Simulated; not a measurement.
# N2H12B2, a composed functional: a self-consistent calculation at fixed positions

Program: an electronic-structure code (development build), plane waves with its own PAW datasets. The cell matches entry 4116439 of the Crystallography Open Database, at 0.999 times its volume per atom.

## Input

Lengths are in Å, energies in eV and positions fractional. Keys for the starting density, mixing and convergence are left out.

```yaml
crystal:
  lattice:
    - [5.393135, 0.0, 0.0]
    - [0.0, 4.885311, 0.0]
    - [0.0, 0.0, 4.984276]
  atoms:
    - { symbol: "N", position: [0.0, 0.235, 0.314] }
    - { symbol: "N", position: [0.5, 0.765, 0.814] }
    - { symbol: H, position: [0.0, 0.453, 0.341] }
    - { symbol: H, position: [0.5, 0.547, 0.841] }
    - { symbol: H, position: [0.14, 0.148, 0.397] }
    - { symbol: H, position: [0.36, 0.852, 0.897] }
    - { symbol: H, position: [0.86, 0.148, 0.397] }
    - { symbol: H, position: [0.64, 0.852, 0.897] }
    - { symbol: B, position: [0.0, 0.185, 0.0] }
    - { symbol: B, position: [0.5, 0.815, 0.5] }
    - { symbol: H, position: [0.0, 0.957, 0.94] }
    - { symbol: H, position: [0.5, 0.043, 0.44] }
    - { symbol: H, position: [0.185, 0.264, 0.9] }
    - { symbol: H, position: [0.315, 0.736, 0.4] }
    - { symbol: H, position: [0.815, 0.264, 0.9] }
    - { symbol: H, position: [0.685, 0.736, 0.4] }
kpoints:
  mp_grid: { grid: [4, 4, 4], shift: [0.0, 0.0, 0.0] }
magnetization:
  spin_polarized: false
scf:
  occupations: { method: gaussian, width: 0.0446 }
  lower_state_search: "off"
hamiltonian:
  pseudopotentials: { kind: paw }
  xc: { exchange: r2scan, correlation: pbesol }
basis:
  ecutwfc: 500
```

## Result

- Free energy: -1284.1379 eV per cell, -80.2586 eV per atom (its zero depends on the PAW datasets)
- Energy extrapolated to zero smearing: -1284.1379 eV per cell
- Valence electrons: 28
- k-points at the start of the run: 27
- Spin: not polarised

Electrons near each atom are the smooth valence density's integral over a sphere (radii in Å: N 1.02, H 0.66, B 1.15). The spheres may overlap, only waves up to 11 Å⁻¹ are summed, and the values aren't ionic charges.

| Atom | Electrons |
|---|---|
| N 1 | 5.70 |
| N 2 | 5.70 |
| H 3 | 0.85 |
| H 4 | 0.85 |
| H 5 | 1.07 |
| H 6 | 1.07 |
| H 7 | 1.07 |
| H 8 | 1.07 |
| B 9 | 3.86 |
| B 10 | 3.86 |
| H 11 | 0.85 |
| H 12 | 0.85 |
| H 13 | 0.82 |
| H 14 | 0.82 |
| H 15 | 0.82 |
| H 16 | 0.82 |

Long-wave Fourier components of the smooth valence density, as its integral over the cell times exp(-iG·r), in electrons:

| h k l | d, Å | Re | Im |
|---|---|---|---|
| 0 1 0 | 4.885 | 4.39 | 0.00 |
| 1 0 1 | 3.660 | 1.24 | -7.66 |
| 1 0 -1 | 3.660 | 1.24 | 7.66 |
| 1 1 0 | 3.621 | 0.00 | -13.6 |
| 1 -1 0 | 3.621 | 0.00 | 13.6 |
| 0 1 1 | 3.489 | -6.67 | -0.57 |
| 0 1 -1 | 3.489 | 6.67 | -0.57 |
| 1 1 1 | 2.929 | 1.98 | 0.14 |
| 1 1 -1 | 2.929 | 1.98 | -0.14 |
| 1 -1 1 | 2.929 | 1.98 | 0.14 |
| 1 -1 -1 | 2.929 | 1.98 | -0.14 |
| 2 0 0 | 2.697 | 8.79 | 0.00 |
| 0 0 2 | 2.492 | 0.06 | 10.4 |
| 0 2 0 | 2.443 | -8.07 | 0.00 |

This state isn't known to be the ground state.
